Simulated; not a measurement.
# O2GaLi, r2SCAN: a self-consistent calculation at fixed positions

Program: an electronic-structure code (development build), plane waves with its own PAW datasets. The cell matches entry 1541860 of the Crystallography Open Database, at 0.990 times its volume per atom.

## Input

Lengths are in Å, energies in eV and positions fractional. Keys for the starting density, mixing and convergence are left out.

```yaml
crystal:
  lattice:
    - [2.901372, 0.0, 0.0]
    - [-1.450686, 2.512662, 0.0]
    - [-1.450686, 0.837554, 4.805556]
  atoms:
    - { symbol: O, position: [0.2417, 0.7583, 0.7251] }
    - { symbol: O, position: [0.7583, 0.2417, 0.2749] }
    - { symbol: Ga, position: [0.5, 0.5, 0.5] }
    - { symbol: Li, position: [0.0, 0.0, 0.0] }
kpoints:
  mp_grid: { grid: [7, 7, 4], shift: [0.0, 0.0, 0.5] }
magnetization:
  spin_polarized: false
scf:
  occupations: { method: cold, width: 0.0203 }
  lower_state_search: "off"
hamiltonian:
  pseudopotentials: { kind: paw }
  xc: r2scan
basis:
  ecutwfc: 500
```

## Result

- Free energy: -5136.0843 eV per cell, -1284.0211 eV per atom (its zero depends on the PAW datasets)
- Energy extrapolated to zero smearing: -5136.0843 eV per cell
- Valence electrons: 28
- k-points at the start of the run: 56
- Spin: not polarised

Electrons near each atom are the smooth valence density's integral over a sphere (radii in Å: O 0.95, Ga 1.40, Li 1.40). The spheres may overlap, only waves up to 11 Å⁻¹ are summed, and the values aren't ionic charges.

| Atom | Electrons |
|---|---|
| O 1 | 5.80 |
| O 2 | 5.80 |
| Ga 3 | 12.99 |
| Li 4 | 3.30 |

Long-wave Fourier components of the smooth valence density, as its integral over the cell times exp(-iG·r), in electrons:

| h k l | d, Å | Re | Im |
|---|---|---|---|
| 0 0 1 | 4.806 | -10.2 | 0.00 |
| 0 1 0 | 2.475 | -6.00 | 0.00 |
| 1 0 0 | 2.475 | -6.00 | 0.00 |
| 1 -1 -1 | 2.475 | -6.00 | 0.00 |
| 0 0 2 | 2.403 | 2.40 | 0.00 |
| 0 1 1 | 2.373 | 2.04 | 0.00 |
| 1 0 -1 | 2.373 | 2.04 | 0.00 |
| 1 -1 0 | 2.373 | 2.04 | 0.00 |
| 0 1 -1 | 2.061 | 14.9 | 0.00 |
| 1 0 1 | 2.061 | 14.9 | 0.00 |
| 1 -1 -2 | 2.061 | 14.9 | 0.00 |
| 0 1 2 | 1.894 | -3.82 | 0.00 |
| 1 0 -2 | 1.894 | -3.82 | 0.00 |
| 1 -1 1 | 1.894 | -3.82 | 0.00 |

This state isn't known to be the ground state.
